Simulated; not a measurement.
# HPb3, r2SCAN: a self-consistent calculation at fixed positions

Program: an electronic-structure code (development build), plane waves with its own PAW datasets. The cell is a known structure type with other elements put in, then strained and with its atoms displaced. It was generated, and needn't be a real material.

## Input

Lengths are in Å, energies in eV and positions fractional. Keys for the starting density, mixing and convergence are left out.

```yaml
crystal:
  lattice:
    - [4.553893, 0.075547, -0.136065]
    - [0.075547, 4.671833, -0.057268]
    - [-0.136065, -0.057268, 4.583955]
  atoms:
    - { symbol: H, position: [0.983382, 0.988232, 0.017263] }
    - { symbol: Pb, position: [0.987047, 0.507003, 0.465396] }
    - { symbol: Pb, position: [0.504185, 0.99265, 0.496032] }
    - { symbol: Pb, position: [0.548483, 0.50594, 0.016641] }
kpoints:
  mp_grid: { grid: [4, 4, 4], shift: [0.0, 0.5, 0.0] }
magnetization:
  spin_polarized: false
scf:
  occupations: { method: fermi_dirac }
  lower_state_search: "off"
hamiltonian:
  pseudopotentials: { kind: paw }
  xc: r2scan
basis:
  ecutwfc: 500
```

## Result

- Free energy: -35776.1631 eV per cell, -8944.0408 eV per atom (its zero depends on the PAW datasets)
- Energy extrapolated to zero smearing: -35776.1275 eV per cell
- Valence electrons: 43
- k-points at the start of the run: 32
- Spin: not polarised

Electrons near each atom are the smooth valence density's integral over a sphere (radii in Å: H 0.66, Pb 1.40). The spheres may overlap, only waves up to 11 Å⁻¹ are summed, and the values aren't ionic charges.

| Atom | Electrons |
|---|---|
| H 1 | 0.51 |
| Pb 2 | 12.06 |
| Pb 3 | 11.99 |
| Pb 4 | 12.06 |

Long-wave Fourier components of the smooth valence density, as its integral over the cell times exp(-iG·r), in electrons:

| h k l | d, Å | Re | Im |
|---|---|---|---|
| 0 1 0 | 4.669 | -9.58 | 1.40 |
| 0 0 1 | 4.577 | -9.25 | -3.65 |
| 1 0 0 | 4.546 | -8.95 | 4.28 |
| 1 0 -1 | 3.325 | -7.22 | 2.51 |
| 1 1 0 | 3.310 | -7.88 | -3.09 |
| 0 1 -1 | 3.307 | -7.66 | -2.71 |
| 0 1 1 | 3.231 | -7.24 | 1.92 |
| 1 -1 0 | 3.207 | -7.36 | -2.50 |
| 1 0 1 | 3.134 | -6.01 | 0.79 |
| 1 1 -1 | 2.761 | 20.8 | -2.68 |
| 1 -1 -1 | 2.659 | 20.0 | -2.20 |
| 1 1 1 | 2.610 | 18.9 | -0.81 |
| 1 -1 1 | 2.595 | 18.7 | -0.52 |
| 0 2 0 | 2.334 | 16.8 | -0.32 |

This state isn't known to be the ground state.
